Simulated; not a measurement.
# Ti2S4Li2, a composed functional: a self-consistent calculation at fixed positions

Program: an electronic-structure code (development build), plane waves with its own PAW datasets. The cell matches entry 1508368 of the Crystallography Open Database, at 0.982 times its volume per atom.

## Input

Lengths are in Å, energies in eV and positions fractional. Keys for the starting density, mixing and convergence are left out.

```yaml
crystal:
  lattice:
    - [3.38735079, 0.0, 0.0]
    - [-1.6936754, 2.93353385, 0.0]
    - [0.0, 0.0, 11.3290727]
  atoms:
    - { symbol: Ti, position: [0.0, 0.0, 0.0], spin: 1.0 }
    - { symbol: Ti, position: [0.0, 0.0, 0.5], spin: 1.0 }
    - { symbol: S, position: [0.3333, 0.6667, 0.125] }
    - { symbol: S, position: [0.3333, 0.6667, 0.625] }
    - { symbol: S, position: [0.6667, 0.3333, 0.375] }
    - { symbol: S, position: [0.6667, 0.3333, 0.875] }
    - { symbol: Li, position: [0.0, 0.0, 0.25] }
    - { symbol: Li, position: [0.0, 0.0, 0.75] }
kpoints:
  mp_grid: { grid: [6, 6, 2], shift: [0.0, 0.0, 0.0] }
magnetization:
  spin_polarized: true
scf:
  occupations: { method: fermi_dirac, width: 0.0153 }
hamiltonian:
  pseudopotentials: { kind: paw }
  xc:
    exchange: { pbe: { weight: 1.0, kappa: 0.956, mu: 0.2385 } }
    correlation: { pbe: 1.0 }
basis:
  ecutwfc: 420
```

## Result

- Free energy: -9062.6283 eV per cell, -1132.8285 eV per atom (its zero depends on the PAW datasets)
- Energy extrapolated to zero smearing: -9062.6276 eV per cell
- Valence electrons: 54
- k-points at the start of the run: 26
- Spin: collinear
- Total spin moment of the cell: about 1.0 μB

Electrons near each atom are the smooth valence density's integral over a sphere (radii in Å: Ti 1.40, S 1.32, Li 1.40). The spheres may overlap, only waves up to 11 Å⁻¹ are summed, and the values aren't ionic charges. The spin moments are the program's own, from other spheres that don't overlap.

| Atom | Electrons | Spin moment, μB |
|---|---|---|
| Ti 1 | 11.24 | 0.35 |
| Ti 2 | 11.24 | 0.35 |
| S 3 | 5.57 | 0.00 |
| S 4 | 5.57 | 0.00 |
| S 5 | 5.57 | 0.00 |
| S 6 | 5.57 | 0.00 |
| Li 7 | 3.29 | 0.01 |
| Li 8 | 3.29 | 0.01 |

Long-wave Fourier components of the smooth valence density, as its integral over the cell times exp(-iG·r), in electrons:

| h k l | d, Å | Re | Im |
|---|---|---|---|
| 0 0 2 | 5.665 | 15.3 | 0.00 |
| 0 1 0 | 2.933 | 12.9 | 0.00 |
| 1 0 0 | 2.933 | 12.9 | 0.00 |
| 1 -1 0 | 2.933 | 12.9 | 0.00 |
| 0 0 4 | 2.832 | 7.76 | 0.00 |
| 0 1 2 | 2.605 | 16.4 | 0.00 |
| 0 1 -2 | 2.605 | 2.45 | 0.00 |
| 1 0 2 | 2.605 | 2.45 | 0.00 |
| 1 0 -2 | 2.605 | 16.4 | 0.00 |
| 1 -1 2 | 2.605 | 16.4 | 0.00 |
| 1 -1 -2 | 2.605 | 2.46 | 0.00 |
| 0 1 4 | 2.038 | 14.7 | 0.00 |
| 0 1 -4 | 2.038 | 14.5 | 0.00 |
| 1 0 4 | 2.038 | 14.5 | 0.00 |

This state isn't known to be the ground state.
